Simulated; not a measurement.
# O14La14S7, r2SCAN: a self-consistent calculation at fixed positions

Program: an electronic-structure code (development build), plane waves with its own PAW datasets. The cell is a slab in vacuum. It was generated, and needn't be a real material.

## Input

Lengths are in Å, energies in eV and positions fractional. Keys for the starting density, mixing and convergence are left out.

```yaml
crystal:
  lattice:
    - [7.046857, 0.0, 0.0]
    - [-0.025589, -4.110595, 0.0]
    - [0.0, 0.0, 35.997078]
  atoms:
    - { symbol: O, position: [0.63507, 0.249369, 0.017095] }
    - { symbol: O, position: [0.640116, 0.745127, 0.113593] }
    - { symbol: O, position: [0.633855, 0.257489, 0.213078] }
    - { symbol: O, position: [0.645503, 0.751325, 0.313805] }
    - { symbol: O, position: [0.646183, 0.257908, 0.413645] }
    - { symbol: O, position: [0.648938, 0.754013, 0.511043] }
    - { symbol: O, position: [0.657497, 0.259678, 0.609231] }
    - { symbol: O, position: [0.371352, 0.234928, 0.080705] }
    - { symbol: O, position: [0.375878, 0.756017, 0.182076] }
    - { symbol: O, position: [0.378247, 0.26045, 0.279151] }
    - { symbol: O, position: [0.392378, 0.738451, 0.37953] }
    - { symbol: O, position: [0.397341, 0.255129, 0.47595] }
    - { symbol: O, position: [0.404541, 0.769322, 0.575768] }
    - { symbol: O, position: [0.404874, 0.258251, 0.674017] }
    - { symbol: La, position: [0.28131, 0.247433, 0.016858] }
    - { symbol: La, position: [0.285167, 0.745862, 0.115718] }
    - { symbol: La, position: [0.290243, 0.250005, 0.212973] }
    - { symbol: La, position: [0.291902, 0.747925, 0.312206] }
    - { symbol: La, position: [0.30062, 0.239463, 0.411567] }
    - { symbol: La, position: [0.301269, 0.769286, 0.5106] }
    - { symbol: La, position: [0.311094, 0.242533, 0.607378] }
    - { symbol: La, position: [0.725711, 0.266558, 0.081561] }
    - { symbol: La, position: [0.728768, 0.75661, 0.181648] }
    - { symbol: La, position: [0.729374, 0.25563, 0.280081] }
    - { symbol: La, position: [0.738252, 0.758893, 0.379609] }
    - { symbol: La, position: [0.747552, 0.262327, 0.475587] }
    - { symbol: La, position: [0.750678, 0.76923, 0.576289] }
    - { symbol: La, position: [0.758589, 0.277144, 0.675155] }
    - { symbol: S, position: [0.001955, 0.741301, 0.049882] }
    - { symbol: S, position: [0.010245, 0.267496, 0.148435] }
    - { symbol: S, position: [0.008849, 0.75093, 0.244798] }
    - { symbol: S, position: [0.018935, 0.25655, 0.344763] }
    - { symbol: S, position: [0.016342, 0.755013, 0.444851] }
    - { symbol: S, position: [0.026563, 0.272857, 0.542621] }
    - { symbol: S, position: [0.029171, 0.755312, 0.640866] }
kpoints:
  mp_grid: { grid: [3, 5, 1], shift: [0.0, 0.0, 0.0] }
magnetization:
  spin_polarized: false
scf:
  occupations: { method: fermi_dirac }
  lower_state_search: "off"
hamiltonian:
  pseudopotentials: { kind: paw }
  xc: r2scan
basis:
  ecutwfc: 500
```

## Result

- Free energy: -102081.2133 eV per cell, -2916.6061 eV per atom (its zero depends on the PAW datasets)
- Energy extrapolated to zero smearing: -102081.2111 eV per cell
- Valence electrons: 280
- k-points at the start of the run: 8
- Spin: not polarised

Electrons near each atom are the smooth valence density's integral over a sphere (radii in Å: O 0.95, La 1.40, S 1.32). The spheres may overlap, only waves up to 11 Å⁻¹ are summed, and the values aren't ionic charges.

| Atom | Electrons |
|---|---|
| O 1 | 5.51 |
| O 2 | 5.68 |
| O 3 | 5.69 |
| O 4 | 5.68 |
| O 5 | 5.71 |
| O 6 | 5.67 |
| O 7 | 5.67 |
| O 8 | 5.67 |
| O 9 | 5.70 |
| O 10 | 5.69 |
| O 11 | 5.69 |
| O 12 | 5.68 |
| O 13 | 5.70 |
| O 14 | 5.49 |
| La 15 | 8.13 |
| La 16 | 8.14 |
| La 17 | 8.19 |
| La 18 | 8.14 |
| La 19 | 8.18 |
| La 20 | 8.15 |
| La 21 | 8.17 |
| La 22 | 8.18 |
| La 23 | 8.15 |
| La 24 | 8.14 |
| La 25 | 8.15 |
| La 26 | 8.18 |
| La 27 | 8.17 |
| La 28 | 8.11 |
| S 29 | 5.31 |
| S 30 | 5.40 |
| S 31 | 5.39 |
| S 32 | 5.39 |
| S 33 | 5.41 |
| S 34 | 5.41 |
| S 35 | 5.31 |

Long-wave Fourier components of the smooth valence density, as its integral over the cell times exp(-iG·r), in electrons:

| h k l | d, Å | Re | Im |
|---|---|---|---|
| 0 0 1 | 35.997 | -59.7 | -87.1 |
| 0 0 2 | 17.998 | 21.8 | -54.6 |
| 0 0 3 | 11.999 | 8.32 | -2.47 |
| 0 0 4 | 8.999 | -13.6 | -12.2 |
| 0 0 5 | 7.199 | 4.33 | -21.7 |
| 1 0 0 | 7.047 | -40.4 | 4.44 |
| 1 0 1 | 6.915 | 5.95 | 7.00 |
| 1 0 -1 | 6.915 | 11.2 | -19.0 |
| 1 0 2 | 6.562 | -1.29 | 3.44 |
| 1 0 -2 | 6.562 | -5.50 | -9.38 |
| 1 0 3 | 6.076 | 0.45 | 0.72 |
| 1 0 -3 | 6.076 | -2.10 | 0.73 |
| 0 0 6 | 6.000 | 4.60 | -3.98 |
| 1 0 4 | 5.548 | -1.90 | -1.47 |

This state isn't known to be the ground state.
